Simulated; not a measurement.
# KTmS2, PBE: a self-consistent calculation at fixed positions

Program: an electronic-structure code (development build), plane waves with its own PAW datasets. The cell is a crystal's, with a point defect. It was generated, and needn't be a real material.

## Input

Lengths are in Å, energies in eV and positions fractional. Keys for the starting density, mixing and convergence are left out.

```yaml
crystal:
  lattice:
    - [1.972676, 3.485271, 0.120338]
    - [-1.987628, 3.493903, 0.019202]
    - [-1.798059, 1.314548, 7.197539]
  atoms:
    - { symbol: K, position: [0.008503, 0.999865, 0.998269] }
    - { symbol: Tm, position: [0.491947, 0.98248, 0.49795] }
    - { symbol: S, position: [0.237366, 0.528665, 0.708068] }
    - { symbol: S, position: [0.729298, 0.477318, 0.297748] }
kpoints:
  mp_grid: { grid: [5, 5, 3], shift: [0.5, 0.5, 0.5] }
magnetization:
  spin_polarized: false
scf:
  occupations: { method: cold, width: 0.2458 }
  lower_state_search: "off"
hamiltonian:
  pseudopotentials: { kind: paw }
  xc: pbe
basis:
  ecutwfc: 420
```

## Result

- Free energy: -16259.3853 eV per cell, -4064.8463 eV per atom (its zero depends on the PAW datasets)
- Energy extrapolated to zero smearing: -16259.4138 eV per cell
- Valence electrons: 44
- k-points at the start of the run: 38
- Spin: not polarised

Electrons near each atom are the smooth valence density's integral over a sphere (radii in Å: K 1.40, Tm 1.40, S 1.32). The spheres may overlap, only waves up to 11 Å⁻¹ are summed, and the values aren't ionic charges.

| Atom | Electrons |
|---|---|
| K 1 | 7.88 |
| Tm 2 | 20.83 |
| S 3 | 5.35 |
| S 4 | 5.38 |

Long-wave Fourier components of the smooth valence density, as its integral over the cell times exp(-iG·r), in electrons:

| h k l | d, Å | Re | Im |
|---|---|---|---|
| 0 0 1 | 7.213 | -16.2 | -0.12 |
| 0 0 2 | 3.607 | 17.1 | 0.79 |
| 1 0 0 | 3.425 | -11.3 | -1.17 |
| 1 1 0 | 3.421 | -9.72 | -2.89 |
| 0 1 1 | 3.394 | -10.2 | -2.02 |
| 1 1 1 | 3.359 | 15.6 | 2.22 |
| 0 1 0 | 3.311 | 15.8 | 1.95 |
| 1 0 -1 | 3.213 | 16.0 | -0.44 |
| 1 0 1 | 2.987 | 25.9 | 1.23 |
| 1 1 -1 | 2.879 | 24.4 | 2.41 |
| 0 1 2 | 2.877 | 24.6 | 1.92 |
| 1 1 2 | 2.771 | -8.35 | -2.85 |
| 0 1 -1 | 2.731 | -8.26 | -1.50 |
| 1 0 -2 | 2.609 | -7.82 | -0.36 |

This state isn't known to be the ground state.
